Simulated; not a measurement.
# Nb2Fe4, PBE: a self-consistent calculation at fixed positions

Program: an electronic-structure code (development build), plane waves with its own PAW datasets. The cell is a known structure type with other elements put in, then strained and with its atoms displaced. It was generated, and needn't be a real material.

## Input

Lengths are in Å, energies in eV and positions fractional. Keys for the starting density, mixing and convergence are left out.

```yaml
crystal:
  lattice:
    - [-0.013636, 3.490848, 3.518671]
    - [3.528326, -0.021732, 3.526768]
    - [3.524176, 3.494795, -0.017582]
  atoms:
    - { symbol: Nb, position: [0.984306, 0.089484, 0.017888] }
    - { symbol: Nb, position: [0.306415, 0.267038, 0.201083] }
    - { symbol: Fe, position: [0.66817, 0.583772, 0.706815] }
    - { symbol: Fe, position: [0.179043, 0.559792, 0.60988] }
    - { symbol: Fe, position: [0.551359, 0.707418, 0.11341] }
    - { symbol: Fe, position: [0.644766, 0.145706, 0.588021] }
kpoints:
  mp_grid: { grid: [5, 5, 5], shift: [0.5, 0.5, 0.5] }
magnetization:
  spin_polarized: false
scf:
  occupations: { method: fermi_dirac }
  lower_state_search: "off"
hamiltonian:
  pseudopotentials: { kind: paw }
  xc: pbe
basis:
  ecutwfc: 420
```

## Result

- Free energy: -27024.5548 eV per cell, -4504.0925 eV per atom (its zero depends on the PAW datasets)
- Energy extrapolated to zero smearing: -27024.3878 eV per cell
- Valence electrons: 90
- k-points at the start of the run: 63
- Spin: not polarised

Electrons near each atom are the smooth valence density's integral over a sphere (radii in Å: Nb 1.40, Fe 1.40). The spheres may overlap, only waves up to 11 Å⁻¹ are summed, and the values aren't ionic charges.

| Atom | Electrons |
|---|---|
| Nb 1 | 11.51 |
| Nb 2 | 11.36 |
| Fe 3 | 16.27 |
| Fe 4 | 16.19 |
| Fe 5 | 16.21 |
| Fe 6 | 16.03 |

Long-wave Fourier components of the smooth valence density, as the integral over the cell of the density times exp(-iG·r), in electrons:

| h k l | d, Å | Re | Im |
|---|---|---|---|
| 0 1 0 | 4.081 | -12.6 | 0.04 |
| 0 0 1 | 4.074 | -3.35 | 9.93 |
| 1 0 0 | 4.068 | -15.7 | 6.73 |
| 1 1 1 | 4.047 | -4.78 | -22.1 |
| 0 1 1 | 3.533 | 5.40 | -5.98 |
| 1 1 0 | 3.531 | 1.43 | -0.44 |
| 1 0 1 | 3.504 | -10.8 | 1.87 |
| 1 0 -1 | 2.501 | 10.2 | -2.87 |
| 0 1 -1 | 2.496 | 8.63 | 15.0 |
| 1 2 1 | 2.494 | 4.87 | -1.38 |
| 1 -1 0 | 2.494 | 6.14 | 12.1 |
| 1 1 2 | 2.482 | 13.8 | 9.99 |
| 2 1 1 | 2.478 | 11.1 | 7.23 |
| 1 1 -1 | 2.133 | 6.63 | -23.9 |

This state isn't known to be the ground state. Spin polarisation was switched off, and a magnetic state may lie much lower.
